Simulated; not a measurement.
# Bi2S2Cl, a composed functional: a self-consistent calculation at fixed positions

Program: an electronic-structure code (development build), plane waves with its own PAW datasets. The cell is a known structure type with other elements put in, then strained and with its atoms displaced. It was generated, and needn't be a real material.

## Input

Lengths are in Å, energies in eV and positions fractional. Keys for the starting density, mixing and convergence are left out.

```yaml
crystal:
  lattice:
    - [4.112146, 0.0498, -0.041528]
    - [-2.012945, 3.54299, 0.089344]
    - [-2.13812, 1.348263, 9.618141]
  atoms:
    - { symbol: Bi, position: [0.331159, 0.603135, 0.183381] }
    - { symbol: Bi, position: [0.594857, 0.428926, 0.785103] }
    - { symbol: S, position: [0.216043, 0.803846, 0.629162] }
    - { symbol: S, position: [0.81075, 0.275511, 0.318297] }
    - { symbol: Cl, position: [0.040969, 0.06743, 0.998453] }
kpoints:
  mp_grid: { grid: [4, 4, 1], shift: [0, 0, 0] }
magnetization:
  spin_polarized: false
scf:
  occupations: { method: gaussian, width: 0.2974 }
hamiltonian:
  pseudopotentials: { kind: paw }
  xc:
    exchange: hjs_pbesol
    correlation: pbesol
    exx: { coeff: 0.342, omega: 0.223 }
basis:
  ecutwfc: 420
```

## Result

The hybrid ran on the mesh above. Its free energy and density were then corrected to a 5×5×2 mesh, by adding the change that a PBEsol run showed between the two meshes.

- Free energy: -27457.6041 eV per cell, -5491.5208 eV per atom (its zero depends on the PAW datasets)
- Valence electrons: 49
- k-points at the start of the run: 10
- Spin: not polarised

Electrons near each atom are the smooth valence density's integral over a sphere (radii in Å: Bi 1.40, S 1.32, Cl 1.28). The spheres may overlap, only waves up to 11 Å⁻¹ are summed, and the values aren't ionic charges.

| Atom | Electrons |
|---|---|
| Bi 1 | 12.73 |
| Bi 2 | 12.59 |
| S 3 | 5.12 |
| S 4 | 5.29 |
| Cl 5 | 6.24 |

Long-wave Fourier components of the smooth valence density, as its integral over the cell times exp(-iG·r), in electrons:

| h k l | d, Å | Re | Im |
|---|---|---|---|
| 0 0 1 | 9.568 | 8.99 | -0.11 |
| 0 0 2 | 4.784 | -15.2 | -4.48 |
| 1 0 0 | 3.573 | -6.00 | -4.04 |
| 0 1 0 | 3.521 | -11.1 | -0.30 |
| 1 -1 -1 | 3.513 | -9.87 | -3.01 |
| 0 1 1 | 3.492 | 2.21 | -1.17 |
| 1 0 -1 | 3.491 | 6.56 | 1.61 |
| 1 -1 0 | 3.393 | 1.42 | 0.85 |
| 1 0 1 | 3.219 | -7.11 | -5.65 |
| 1 -1 -2 | 3.210 | -4.52 | -1.76 |
| 0 0 3 | 3.189 | -4.33 | -1.26 |
| 0 1 -1 | 3.144 | -4.89 | -0.82 |
| 0 1 2 | 3.083 | 24.1 | 0.50 |
| 1 0 -2 | 3.048 | 22.8 | -2.23 |

This state isn't known to be the ground state.
